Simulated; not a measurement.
# Zn4Li4, r2SCAN: a self-consistent calculation at fixed positions

Program: an electronic-structure code (development build), plane waves with its own PAW datasets. The cell is a slab in vacuum. It was generated, and needn't be a real material.

## Input

Lengths are in Å, energies in eV and positions fractional. Keys for the starting density, mixing and convergence are left out.

```yaml
crystal:
  lattice:
    - [4.400659, 0.0, 0.0]
    - [2.168312, 3.82443, 0.0]
    - [0.0, 0.0, 17.942634]
  atoms:
    - { symbol: Zn, position: [0.603278, 0.638401, 0.076741] }
    - { symbol: Zn, position: [0.918868, 0.975809, 0.278437] }
    - { symbol: Zn, position: [0.93373, 0.977376, 0.121253] }
    - { symbol: Zn, position: [0.283077, 0.319708, 0.325215] }
    - { symbol: Li, position: [0.256535, 0.327145, 0.173886] }
    - { symbol: Li, position: [0.627852, 0.654044, 0.377499] }
    - { symbol: Li, position: [0.28461, 0.297759, 0.025732] }
    - { symbol: Li, position: [0.623979, 0.62067, 0.231023] }
kpoints:
  mp_grid: { grid: [5, 5, 1], shift: [0.0, 0.5, 0.0] }
magnetization:
  spin_polarized: false
scf:
  occupations: { method: fermi_dirac }
  lower_state_search: "off"
hamiltonian:
  pseudopotentials: { kind: paw }
  xc: r2scan
basis:
  ecutwfc: 500
```

## Result

- Free energy: -14123.0390 eV per cell, -1765.3799 eV per atom (its zero depends on the PAW datasets)
- Energy extrapolated to zero smearing: -14122.9769 eV per cell
- Valence electrons: 60
- k-points at the start of the run: 13
- Spin: not polarised

Electrons near each atom are the smooth valence density's integral over a sphere (radii in Å: Zn 1.40, Li 1.40). The spheres may overlap, only waves up to 11 Å⁻¹ are summed, and the values aren't ionic charges.

| Atom | Electrons |
|---|---|
| Zn 1 | 11.17 |
| Zn 2 | 11.20 |
| Zn 3 | 11.19 |
| Zn 4 | 11.17 |
| Li 5 | 2.74 |
| Li 6 | 2.49 |
| Li 7 | 2.50 |
| Li 8 | 2.75 |

Long-wave Fourier components of the smooth valence density, as its integral over the cell times exp(-iG·r), in electrons:

| h k l | d, Å | Re | Im |
|---|---|---|---|
| 0 0 1 | 17.943 | 14.1 | -44.0 |
| 0 0 2 | 8.971 | -12.0 | -8.63 |
| 0 0 3 | 5.981 | 11.1 | -8.32 |
| 0 0 4 | 4.486 | -8.37 | -24.8 |
| 1 0 0 | 3.828 | 4.12 | 3.83 |
| 0 1 0 | 3.824 | 4.49 | 0.77 |
| 1 1 0 | 3.801 | 4.63 | 5.13 |
| 1 0 1 | 3.744 | 1.24 | 1.21 |
| 1 0 -1 | 3.744 | -2.54 | 13.7 |
| 0 1 1 | 3.740 | -0.18 | 1.24 |
| 0 1 -1 | 3.740 | 2.45 | 13.2 |
| 1 1 1 | 3.718 | 13.6 | -9.97 |
| 1 1 -1 | 3.718 | -1.42 | -1.47 |
| 0 0 5 | 3.588 | -22.5 | -0.01 |

This state isn't known to be the ground state.
